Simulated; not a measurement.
# Cu2S2Fe2Al2, a composed functional: a self-consistent calculation at fixed positions

Program: an electronic-structure code (development build), plane waves with its own PAW datasets. The cell is a known structure type with other elements put in, then strained and with its atoms displaced. It was generated, and needn't be a real material.

## Input

Lengths are in Å, energies in eV and positions fractional. Keys for the starting density, mixing and convergence are left out.

```yaml
crystal:
  lattice:
    - [4.087097, 0.00192, -0.000347]
    - [0.00192, 4.085972, 0.000565]
    - [-0.000784, 0.001277, 9.243483]
  atoms:
    - { symbol: Cu, position: [0.777564, 0.286481, 0.532423] }
    - { symbol: Cu, position: [0.22127, 0.706098, 0.499481] }
    - { symbol: S, position: [0.238276, 0.230777, 0.360012] }
    - { symbol: S, position: [0.807501, 0.731395, 0.660583] }
    - { symbol: Fe, position: [0.284396, 0.723462, 0.991201] }
    - { symbol: Fe, position: [0.735854, 0.251322, 0.001626] }
    - { symbol: Al, position: [0.252191, 0.248134, 0.921139] }
    - { symbol: Al, position: [0.771896, 0.78474, 0.080008] }
kpoints:
  mp_grid: { grid: [5, 5, 2], shift: [0.0, 0.0, 0.0] }
magnetization:
  spin_polarized: false
scf:
  occupations: { method: fermi_dirac, width: 0.0571 }
  lower_state_search: "off"
hamiltonian:
  pseudopotentials: { kind: paw }
  xc: { exchange: r2scan, correlation: pbe }
total_charge: -2
basis:
  ecutwfc: 500
```

## Result

- Free energy: -25102.6078 eV per cell, -3137.8260 eV per atom (its zero depends on the PAW datasets)
- Energy extrapolated to zero smearing: -25102.5580 eV per cell
- Valence electrons: 90
- k-points at the start of the run: 26
- Spin: not polarised

Electrons near each atom are the smooth valence density's integral over a sphere (radii in Å: Cu 1.40, S 1.32, Fe 1.40, Al 1.40). The spheres may overlap, only waves up to 11 Å⁻¹ are summed, and the values aren't ionic charges.

| Atom | Electrons |
|---|---|
| Cu 1 | 18.64 |
| Cu 2 | 18.65 |
| S 3 | 5.40 |
| S 4 | 5.51 |
| Fe 5 | 16.28 |
| Fe 6 | 16.33 |
| Al 7 | 3.16 |
| Al 8 | 3.01 |

Long-wave Fourier components of the smooth valence density, as its integral over the cell times exp(-iG·r), in electrons:

| h k l | d, Å | Re | Im |
|---|---|---|---|
| 0 0 1 | 9.243 | -7.56 | 4.75 |
| 0 0 2 | 4.622 | 58.9 | -4.97 |
| 1 0 0 | 4.087 | 3.49 | 0.00 |
| 0 1 0 | 4.086 | -10.2 | -0.45 |
| 1 0 -1 | 3.738 | -3.01 | -0.15 |
| 1 0 1 | 3.738 | -17.4 | 2.27 |
| 0 1 1 | 3.737 | 3.14 | -1.62 |
| 0 1 -1 | 3.737 | 8.45 | 1.63 |
| 0 0 3 | 3.081 | 1.93 | 8.89 |
| 1 0 -2 | 3.062 | -12.1 | 0.52 |
| 0 1 2 | 3.062 | -10.2 | 1.71 |
| 1 0 2 | 3.061 | 14.2 | -3.47 |
| 0 1 -2 | 3.061 | -7.71 | -1.51 |
| 1 1 0 | 2.891 | 43.0 | 1.38 |

This state isn't known to be the ground state.
